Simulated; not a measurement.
# SrAs2Cu4, a composed functional: a self-consistent calculation at fixed positions

Program: an electronic-structure code (development build), plane waves with its own PAW datasets. The cell is disordered. It was generated, and needn't be a real material.

## Input

Lengths are in Å, energies in eV and positions fractional. Keys for the starting density, mixing and convergence are left out.

```yaml
crystal:
  lattice:
    - [3.998456, -0.51043, 0.289353]
    - [0.065946, 6.981158, 0.742336]
    - [-0.191487, 0.872296, 4.83755]
  atoms:
    - { symbol: Sr, position: [0.219174, 0.803132, 0.388536] }
    - { symbol: As, position: [0.70881, 0.483658, 0.706805] }
    - { symbol: As, position: [0.27342, 0.085697, 0.72281] }
    - { symbol: Cu, position: [0.805089, 0.236716, 0.444817] }
    - { symbol: Cu, position: [0.773038, 0.101481, 0.01269] }
    - { symbol: Cu, position: [0.174789, 0.491787, 0.043081] }
    - { symbol: Cu, position: [0.714677, 0.739838, 0.972591] }
kpoints:
  mp_grid: { grid: [5, 3, 4], shift: [0.0, 0.0, 0.5] }
magnetization:
  spin_polarized: false
scf:
  occupations: { method: methfessel_paxton, width: 0.0586 }
  lower_state_search: "off"
hamiltonian:
  pseudopotentials: { kind: paw }
  xc: { exchange: r2scan, correlation: pbesol }
basis:
  ecutwfc: 500
```

## Result

- Free energy: -39845.1693 eV per cell, -5692.1670 eV per atom (its zero depends on the PAW datasets)
- Energy extrapolated to zero smearing: -39845.1693 eV per cell
- Valence electrons: 116
- k-points at the start of the run: 30
- Spin: not polarised

Electrons near each atom are the smooth valence density's integral over a sphere (radii in Å: Sr 1.40, As 1.40, Cu 1.40). The spheres may overlap, only waves up to 11 Å⁻¹ are summed, and the values aren't ionic charges.

| Atom | Electrons |
|---|---|
| Sr 1 | 8.13 |
| As 2 | 14.15 |
| As 3 | 14.15 |
| Cu 4 | 18.53 |
| Cu 5 | 18.57 |
| Cu 6 | 18.38 |
| Cu 7 | 18.44 |

Long-wave Fourier components of the smooth valence density, as its integral over the cell times exp(-iG·r), in electrons:

| h k l | d, Å | Re | Im |
|---|---|---|---|
| 0 1 0 | 6.695 | -2.30 | -12.2 |
| 0 0 1 | 4.718 | 23.1 | 11.3 |
| 0 1 1 | 4.502 | -3.25 | 17.8 |
| 1 0 0 | 4.014 | 8.12 | 26.3 |
| 1 -1 0 | 3.633 | -11.5 | 12.8 |
| 0 1 -1 | 3.428 | -5.67 | 17.0 |
| 0 2 0 | 3.347 | 1.12 | -21.6 |
| 1 1 0 | 3.279 | 5.20 | -3.33 |
| 0 2 1 | 3.188 | 25.0 | 1.80 |
| 1 0 1 | 3.123 | -1.68 | -3.11 |
| 1 -1 -1 | 3.054 | -7.53 | 11.4 |
| 1 0 -1 | 2.996 | 3.41 | 14.2 |
| 1 1 1 | 2.941 | -7.18 | 14.4 |
| 1 -2 0 | 2.731 | -9.20 | -26.6 |

This state isn't known to be the ground state.
